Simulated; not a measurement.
# BiCsS2, HSE06: a self-consistent calculation at fixed positions

Program: an electronic-structure code (development build), plane waves with its own PAW datasets. The cell is a known structure type with other elements put in, then strained and with its atoms displaced. It was generated, and needn't be a real material.

## Input

Lengths are in Å, energies in eV and positions fractional. Keys for the starting density, mixing and convergence are left out.

```yaml
crystal:
  lattice:
    - [2.320207, 3.780966, 0.051613]
    - [-1.909842, 3.544041, 0.012483]
    - [-0.067003, -2.375672, 7.718357]
  atoms:
    - { symbol: Bi, position: [0.952646, 0.055191, 0.998366] }
    - { symbol: Cs, position: [0.43975, 0.474771, 0.518996] }
    - { symbol: S, position: [0.713523, 0.775373, 0.2094] }
    - { symbol: S, position: [0.261359, 0.212427, 0.790422] }
kpoints:
  mp_grid: { grid: [3, 3, 1], shift: [0, 0, 0] }
magnetization:
  spin_polarized: false
scf:
  occupations: { method: fermi_dirac, width: 0.0349 }
hamiltonian:
  pseudopotentials: { kind: paw }
  xc: hse06
basis:
  ecutwfc: 420
```

## Result

The hybrid ran on the mesh above. Its free energy and density were then corrected to a 5×5×3 mesh, by adding the change that a PBE run showed between the two meshes.

- Free energy: -19883.6436 eV per cell, -4970.9109 eV per atom (its zero depends on the PAW datasets)
- Valence electrons: 36
- k-points at the start of the run: 5
- Spin: not polarised

Electrons near each atom are the smooth valence density's integral over a sphere (radii in Å: Bi 1.40, Cs 1.40, S 1.32). The spheres may overlap, only waves up to 11 Å⁻¹ are summed, and the values aren't ionic charges.

| Atom | Electrons |
|---|---|
| Bi 1 | 12.52 |
| Cs 2 | 6.75 |
| S 3 | 5.24 |
| S 4 | 5.30 |

Long-wave Fourier components of the smooth valence density, as the integral over the cell of the density times exp(-iG·r), in electrons:

| h k l | d, Å | Re | Im |
|---|---|---|---|
| 0 0 1 | 7.738 | 8.63 | 1.01 |
| 0 0 2 | 3.869 | 7.47 | -0.85 |
| 1 0 0 | 3.799 | 3.97 | 1.05 |
| 1 0 -1 | 3.616 | 5.53 | 4.04 |
| 1 1 -1 | 3.592 | 3.87 | -3.24 |
| 1 1 0 | 3.493 | 5.68 | 0.78 |
| 0 1 0 | 3.440 | 5.83 | -3.53 |
| 0 1 -1 | 3.341 | 6.00 | -2.23 |
| 1 0 1 | 3.235 | 17.0 | 3.87 |
| 1 1 -2 | 3.065 | 14.9 | 2.21 |
| 0 1 1 | 2.977 | 15.5 | -2.18 |
| 1 0 -2 | 2.923 | 3.23 | 0.33 |
| 1 1 1 | 2.889 | 4.00 | -1.54 |
| 0 1 -2 | 2.794 | 1.49 | -3.70 |

This state isn't known to be the ground state.
